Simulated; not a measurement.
# LaN, a composed functional: a self-consistent calculation at fixed positions

Program: an electronic-structure code (development build), plane waves with its own PAW datasets. The cell is a known structure type with other elements put in, at an estimated volume. It was generated, and needn't be a real material.

## Input

Lengths are in Å, energies in eV and positions fractional. Keys for the starting density, mixing and convergence are left out.

```yaml
crystal:
  lattice:
    - [0.0, 2.538523, 2.538523]
    - [2.538523, 0.0, 2.538523]
    - [2.538523, 2.538523, 0.0]
  atoms:
    - { symbol: La, position: [0.0, 0.0, 0.0] }
    - { symbol: "N", position: [0.5, 0.5, 0.5] }
kpoints:
  mp_grid: { grid: [4, 4, 4], shift: [0, 0, 0] }
magnetization:
  spin_polarized: false
scf:
  occupations: { method: gaussian, width: 0.0367 }
hamiltonian:
  pseudopotentials: { kind: paw }
  xc:
    exchange: pbe
    correlation: pbe
    exx: { coeff: 0.39, omega: 0.289 }
basis:
  ecutwfc: 420
```

## Result

The hybrid ran on the mesh above. Its free energy and density were then corrected to a 6×6×6 mesh, by adding the change that a PBE run showed between the two meshes.

- Free energy: -6643.2548 eV per cell, -3321.6274 eV per atom (its zero depends on the PAW datasets)
- Valence electrons: 16
- k-points at the start of the run: 8
- Spin: not polarised

Electrons near each atom are the smooth valence density's integral over a sphere (radii in Å: La 1.40, N 1.02). The spheres may overlap, only waves up to 11 Å⁻¹ are summed, and the values aren't ionic charges.

| Atom | Electrons |
|---|---|
| La 1 | 8.35 |
| N 2 | 4.91 |

Long-wave Fourier components of the smooth valence density, as its integral over the cell times exp(-iG·r), in electrons:

| h k l | d, Å | Re | Im |
|---|---|---|---|
| 0 0 1 | 2.931 | 0.37 | 0.00 |
| 0 1 0 | 2.931 | 0.37 | 0.00 |
| 1 0 0 | 2.931 | 0.37 | 0.00 |
| 1 1 1 | 2.931 | 0.37 | 0.00 |
| 0 1 1 | 2.538 | 5.99 | 0.00 |
| 1 0 1 | 2.538 | 5.99 | 0.00 |
| 1 1 0 | 2.538 | 5.99 | 0.00 |
| 0 1 -1 | 1.795 | 2.41 | 0.00 |
| 1 0 -1 | 1.795 | 2.41 | 0.00 |
| 1 1 2 | 1.795 | 2.41 | 0.00 |
| 1 2 1 | 1.795 | 2.41 | 0.00 |
| 1 -1 0 | 1.795 | 2.41 | 0.00 |
| 2 1 1 | 1.795 | 2.41 | 0.00 |
| 0 1 2 | 1.531 | -0.82 | 0.00 |

This state isn't known to be the ground state.
